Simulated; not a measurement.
# B6O12Yb, PBEsol: a self-consistent calculation at fixed positions

Program: an electronic-structure code (development build), plane waves with its own PAW datasets. The system is an isolated atom, molecule or cluster in a periodic box.

## Input

Lengths are in Å, energies in eV and positions fractional. Keys for the starting density, mixing and convergence are left out.

```yaml
crystal:
  lattice:
    - [16.262445, 0.0, 0.0]
    - [0.0, 14.562055, 0.0]
    - [0.0, 0.0, 15.700956]
  atoms:
    - { symbol: B, position: [0.689206707, 0.514835898, 0.543840384] }
    - { symbol: O, position: [0.582848763, 0.412868691, 0.683710023] }
    - { symbol: O, position: [0.707643472, 0.489886126, 0.463516083] }
    - { symbol: B, position: [0.425049284, 0.673505434, 0.583292563] }
    - { symbol: O, position: [0.475446203, 0.668282906, 0.649580668] }
    - { symbol: Yb, position: [0.502253518, 0.50032803, 0.498076034], spin: 1 }
    - { symbol: B, position: [0.510881372, 0.455354087, 0.697188388] }
    - { symbol: B, position: [0.495631014, 0.547333625, 0.302811612] }
    - { symbol: O, position: [0.453188704, 0.459690747, 0.624782655] }
    - { symbol: O, position: [0.390942883, 0.435395257, 0.440675524] }
    - { symbol: O, position: [0.559718795, 0.36143755, 0.485311676] }
    - { symbol: O, position: [0.5488871, 0.54089784, 0.370169003] }
    - { symbol: O, position: [0.612312497, 0.568897979, 0.550455565] }
    - { symbol: O, position: [0.437085848, 0.640287434, 0.510726345] }
    - { symbol: B, position: [0.585933385, 0.326494566, 0.415091103] }
    - { symbol: O, position: [0.523546275, 0.330510285, 0.344410017] }
    - { symbol: O, position: [0.292356528, 0.516002873, 0.533692306] }
    - { symbol: B, position: [0.315807272, 0.47509223, 0.454013707] }
    - { symbol: O, position: [0.419438651, 0.588054233, 0.316003766] }
kpoints:
  mp_grid: { grid: [1, 1, 1], shift: [0.0, 0.0, 0.0] }
magnetization:
  spin_polarized: true
scf:
  occupations: { method: cold, width: 0.1242 }
hamiltonian:
  pseudopotentials: { kind: paw }
  xc: pbesol
basis:
  ecutwfc: 420
```

## Result

- Free energy: -21307.7027 eV per cell, -1121.4580 eV per atom (its zero depends on the PAW datasets)
- Energy extrapolated to zero smearing: -21307.7084 eV per cell
- Valence electrons: 114
- k-points at the start of the run: 1
- Spin: collinear
- Total spin moment of the cell: about 4.0 μB

Electrons near each atom are the smooth valence density's integral over a sphere (radii in Å: B 1.15, O 0.95, Yb 1.40). The spheres may overlap, only waves up to 11 Å⁻¹ are summed, and the values aren't ionic charges. The spin moments are the program's own, from other spheres that don't overlap.

| Atom | Electrons | Spin moment, μB |
|---|---|---|
| B 1 | 3.83 | -0.02 |
| O 2 | 5.63 | 0.15 |
| O 3 | 5.62 | 0.17 |
| B 4 | 4.92 | -0.01 |
| O 5 | 5.64 | 0.24 |
| Yb 6 | 22.09 | 0.77 |
| B 7 | 3.87 | -0.02 |
| B 8 | 4.05 | -0.02 |
| O 9 | 5.61 | 0.21 |
| O 10 | 5.72 | 0.12 |
| O 11 | 5.80 | 0.10 |
| O 12 | 5.72 | 0.14 |
| O 13 | 5.60 | 0.23 |
| O 14 | 5.84 | 0.12 |
| B 15 | 4.03 | -0.02 |
| O 16 | 5.43 | 0.41 |
| O 17 | 5.51 | 0.27 |
| B 18 | 3.88 | -0.02 |
| O 19 | 5.56 | 0.24 |

Long-wave Fourier components of the smooth valence density, as its integral over the cell times exp(-iG·r), in electrons:

| h k l | d, Å | Re | Im |
|---|---|---|---|
| 1 0 0 | 16.262 | -93.4 | 0.69 |
| 0 0 1 | 15.701 | -90.4 | -1.14 |
| 0 1 0 | 14.562 | -94.8 | 0.44 |
| 1 0 1 | 11.296 | 70.9 | 0.46 |
| 1 0 -1 | 11.296 | 73.7 | -1.48 |
| 1 1 0 | 10.848 | 82.8 | -0.97 |
| 1 -1 0 | 10.848 | 69.4 | -0.34 |
| 0 1 1 | 10.677 | 72.2 | 0.37 |
| 0 1 -1 | 10.677 | 80.7 | -1.51 |
| 1 1 1 | 8.925 | -58.1 | 0.22 |
| 1 1 -1 | 8.925 | -69.8 | 1.62 |
| 1 -1 1 | 8.925 | -57.9 | -0.80 |
| 1 -1 -1 | 8.925 | -53.6 | 0.98 |
| 2 0 0 | 8.131 | 53.6 | -0.86 |

This state isn't known to be the ground state.
